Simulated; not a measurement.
# EuSi2Al2, r2SCAN: a self-consistent calculation at fixed positions

Program: an electronic-structure code (development build), plane waves with its own PAW datasets. The cell is a slab in vacuum. It was generated, and needn't be a real material.

## Input

Lengths are in Å, energies in eV and positions fractional. Keys for the starting density, mixing and convergence are left out.

```yaml
crystal:
  lattice:
    - [7.39666, 0.0, 0.0]
    - [-0.033892, 4.215915, 0.0]
    - [0.0, 0.0, 19.59160054]
  atoms:
    - { symbol: Eu, position: [0.999961, 0.424961, 0.5661406] }
    - { symbol: Si, position: [0.24249, 0.419244, 0.43821183] }
    - { symbol: Si, position: [0.74006, 0.918876, 0.49903578] }
    - { symbol: Al, position: [0.632015, 0.389438, 0.4338594] }
    - { symbol: Al, position: [0.372745, 0.917403, 0.49568597] }
kpoints:
  mp_grid: { grid: [3, 4, 1], shift: [0.5, 0.5, 0.0] }
magnetization:
  spin_polarized: false
scf:
  occupations: { method: fermi_dirac }
hamiltonian:
  pseudopotentials: { kind: paw }
  xc: r2scan
efield:
  axis: 3
  dipole_correction: true
  amplitude: 0.176
basis:
  ecutwfc: 500
```

## Result

- Free energy: -11128.4253 eV per cell, -2225.6851 eV per atom (its zero depends on the PAW datasets)
- Energy extrapolated to zero smearing: -11128.3249 eV per cell
- Valence electrons: 31
- k-points at the start of the run: 6
- Spin: not polarised

Electrons near each atom are the smooth valence density's integral over a sphere (radii in Å: Eu 1.40, Si 1.40, Al 1.40). The spheres may overlap, only waves up to 11 Å⁻¹ are summed, and the values aren't ionic charges.

| Atom | Electrons |
|---|---|
| Eu 1 | 14.66 |
| Si 2 | 3.02 |
| Si 3 | 3.15 |
| Al 4 | 1.78 |
| Al 5 | 1.87 |

Long-wave Fourier components of the smooth valence density, as its integral over the cell times exp(-iG·r), in electrons:

| h k l | d, Å | Re | Im |
|---|---|---|---|
| 0 0 1 | 19.592 | -28.4 | 3.85 |
| 0 0 2 | 9.796 | 21.3 | -6.99 |
| 1 0 0 | 7.396 | 11.8 | 0.01 |
| 1 0 1 | 6.920 | -11.2 | 6.23 |
| 1 0 -1 | 6.920 | -9.90 | -6.50 |
| 0 0 3 | 6.530 | -12.1 | 8.81 |
| 1 0 2 | 5.903 | 8.43 | -10.7 |
| 1 0 -2 | 5.903 | 6.13 | 11.6 |
| 0 0 4 | 4.898 | 3.10 | -8.97 |
| 1 0 3 | 4.895 | -4.09 | 12.5 |
| 1 0 -3 | 4.895 | -1.43 | -14.2 |
| 0 1 0 | 4.216 | -10.5 | -5.57 |
| 0 1 1 | 4.122 | 10.9 | 1.65 |
| 0 1 -1 | 4.122 | 7.77 | 8.24 |

This state isn't known to be the ground state.
